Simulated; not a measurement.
# Ga2K2F8Pb, PBE: a self-consistent calculation at fixed positions

Program: an electronic-structure code (development build), plane waves with its own PAW datasets. The cell is a known structure type with other elements put in, then strained and with its atoms displaced. It was generated, and needn't be a real material.

## Input

Lengths are in Å, energies in eV and positions fractional. Keys for the starting density, mixing and convergence are left out.

```yaml
crystal:
  lattice:
    - [5.793649, -0.013368, 0.011963]
    - [-2.908401, 4.955684, 0.069109]
    - [-2.885698, 1.764962, 7.219797]
  atoms:
    - { symbol: Ga, position: [0.414168, 0.591244, 0.216229] }
    - { symbol: Ga, position: [0.595711, 0.41154, 0.77745] }
    - { symbol: K, position: [0.203129, 0.796075, 0.613073] }
    - { symbol: K, position: [0.784196, 0.204004, 0.37519] }
    - { symbol: F, position: [0.32973, 0.671232, 0.992114] }
    - { symbol: F, position: [0.669072, 0.321734, 0.013801] }
    - { symbol: Pb, position: [0.014426, 0.023527, 0.99946] }
    - { symbol: F, position: [0.26607, 0.712035, 0.291147] }
    - { symbol: F, position: [0.282134, 0.255275, 0.294418] }
    - { symbol: F, position: [0.73478, 0.714361, 0.285879] }
    - { symbol: F, position: [0.725094, 0.274536, 0.715207] }
    - { symbol: F, position: [0.265381, 0.272663, 0.713412] }
    - { symbol: F, position: [0.715272, 0.731456, 0.707479] }
kpoints:
  mp_grid: { grid: [4, 4, 3], shift: [0.0, 0.0, 0.0] }
magnetization:
  spin_polarized: false
scf:
  occupations: { method: fermi_dirac }
  lower_state_search: "off"
hamiltonian:
  pseudopotentials: { kind: paw }
  xc: pbe
basis:
  ecutwfc: 420
```

## Result

- Free energy: -29016.1895 eV per cell, -2232.0146 eV per atom (its zero depends on the PAW datasets)
- Energy extrapolated to zero smearing: -29016.1544 eV per cell
- Valence electrons: 114
- k-points at the start of the run: 26
- Spin: not polarised

Electrons near each atom are the smooth valence density's integral over a sphere (radii in Å: Ga 1.40, K 1.40, F 0.96, Pb 1.40). The spheres may overlap, only waves up to 11 Å⁻¹ are summed, and the values aren't ionic charges.

| Atom | Electrons |
|---|---|
| Ga 1 | 16.41 |
| Ga 2 | 16.64 |
| K 3 | 7.82 |
| K 4 | 7.83 |
| F 5 | 6.85 |
| F 6 | 6.79 |
| Pb 7 | 11.90 |
| F 8 | 6.80 |
| F 9 | 6.86 |
| F 10 | 6.90 |
| F 11 | 6.87 |
| F 12 | 6.86 |
| F 13 | 6.93 |

Long-wave Fourier components of the smooth valence density, as its integral over the cell times exp(-iG·r), in electrons:

| h k l | d, Å | Re | Im |
|---|---|---|---|
| 0 0 1 | 7.198 | 9.10 | -0.48 |
| 1 -1 -1 | 4.893 | -14.3 | 1.40 |
| 1 0 0 | 4.881 | -16.0 | -0.36 |
| 0 1 0 | 4.791 | -15.6 | -1.76 |
| 0 1 1 | 4.550 | 13.3 | -1.41 |
| 1 -1 0 | 4.524 | 13.8 | -0.71 |
| 1 0 -1 | 4.497 | 13.1 | -0.70 |
| 1 0 1 | 3.699 | -14.0 | -0.20 |
| 1 -1 -2 | 3.694 | -15.6 | 2.11 |
| 0 0 2 | 3.599 | -27.7 | -0.52 |
| 0 1 -1 | 3.594 | -14.2 | -1.86 |
| 0 1 2 | 3.304 | 31.0 | 0.35 |
| 1 -1 1 | 3.252 | 27.7 | 1.64 |
| 1 0 -2 | 3.235 | 28.3 | -3.07 |

This state isn't known to be the ground state.
